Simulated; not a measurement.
# Si2O8Cd2Li4, r2SCAN: a self-consistent calculation at fixed positions

Program: an electronic-structure code (development build), plane waves with its own PAW datasets. The cell is a slab in vacuum. It was generated, and needn't be a real material.

## Input

Lengths are in Å, energies in eV and positions fractional. Keys for the starting density, mixing and convergence are left out.

```yaml
crystal:
  lattice:
    - [5.437559, 0.0, 0.0]
    - [0.277164, -6.577571, 0.0]
    - [0.0, 0.0, 20.24216611]
  atoms:
    - { symbol: Si, position: [0.126395, 0.493602, 0.57924638] }
    - { symbol: Si, position: [0.789742, 0.990119, 0.45021722] }
    - { symbol: O, position: [0.185332, 0.487658, 0.41991554] }
    - { symbol: O, position: [0.747681, 0.971472, 0.54598987] }
    - { symbol: O, position: [0.282388, 0.266803, 0.55000083] }
    - { symbol: O, position: [0.641237, 0.206468, 0.42141816] }
    - { symbol: O, position: [0.275576, 0.694307, 0.55055931] }
    - { symbol: O, position: [0.644948, 0.781736, 0.42277987] }
    - { symbol: Cd, position: [0.10661, 0.981107, 0.57808047] }
    - { symbol: Cd, position: [0.795346, 0.487945, 0.45001252] }
    - { symbol: Li, position: [0.302313, 0.246162, 0.45312012] }
    - { symbol: Li, position: [0.594854, 0.223452, 0.57844463] }
    - { symbol: Li, position: [0.312356, 0.719529, 0.45164049] }
    - { symbol: Li, position: [0.594831, 0.733265, 0.58008447] }
    - { symbol: O, position: [0.13747, 0.996181, 0.4338849] }
    - { symbol: O, position: [0.775314, 0.489627, 0.56068756] }
kpoints:
  mp_grid: { grid: [4, 3, 1], shift: [0.5, 0.0, 0.0] }
magnetization:
  spin_polarized: false
scf:
  occupations: { method: gaussian, width: 0.0543 }
  lower_state_search: "off"
hamiltonian:
  pseudopotentials: { kind: paw }
  xc: r2scan
efield:
  axis: 3
  dipole_correction: true
basis:
  ecutwfc: 500
```

## Result

- Free energy: -23187.7125 eV per cell, -1449.2320 eV per atom (its zero depends on the PAW datasets)
- Energy extrapolated to zero smearing: -23187.7034 eV per cell
- Valence electrons: 108
- k-points at the start of the run: 6
- Spin: not polarised

Electrons near each atom are the smooth valence density's integral over a sphere (radii in Å: Si 1.40, O 0.95, Cd 1.40, Li 1.40). The spheres may overlap, only waves up to 11 Å⁻¹ are summed, and the values aren't ionic charges.

| Atom | Electrons |
|---|---|
| Si 1 | 4.39 |
| Si 2 | 4.82 |
| O 3 | 5.49 |
| O 4 | 5.71 |
| O 5 | 5.71 |
| O 6 | 5.72 |
| O 7 | 5.78 |
| O 8 | 5.74 |
| Cd 9 | 18.79 |
| Cd 10 | 18.78 |
| Li 11 | 3.95 |
| Li 12 | 3.54 |
| Li 13 | 3.73 |
| Li 14 | 3.66 |
| O 15 | 5.56 |
| O 16 | 5.62 |

Long-wave Fourier components of the smooth valence density, as the integral over the cell of the density times exp(-iG·r), in electrons:

| h k l | d, Å | Re | Im |
|---|---|---|---|
| 0 0 1 | 20.242 | -98.0 | 1.41 |
| 0 0 2 | 10.121 | 70.9 | -1.95 |
| 0 0 3 | 6.747 | -34.2 | 1.32 |
| 0 1 0 | 6.578 | -0.40 | 0.90 |
| 0 1 1 | 6.256 | -0.42 | 8.82 |
| 0 1 -1 | 6.256 | 2.67 | -10.3 |
| 0 1 2 | 5.515 | -0.39 | -16.8 |
| 0 1 -2 | 5.515 | -5.80 | 17.5 |
| 1 0 0 | 5.433 | 12.8 | 4.05 |
| 1 0 1 | 5.247 | -2.72 | 0.25 |
| 1 0 -1 | 5.247 | -20.0 | -8.96 |
| 0 0 4 | 5.061 | -2.90 | 0.11 |
| 1 0 2 | 4.787 | -7.64 | -2.45 |
| 1 0 -2 | 4.787 | 22.8 | 12.6 |

This state isn't known to be the ground state.
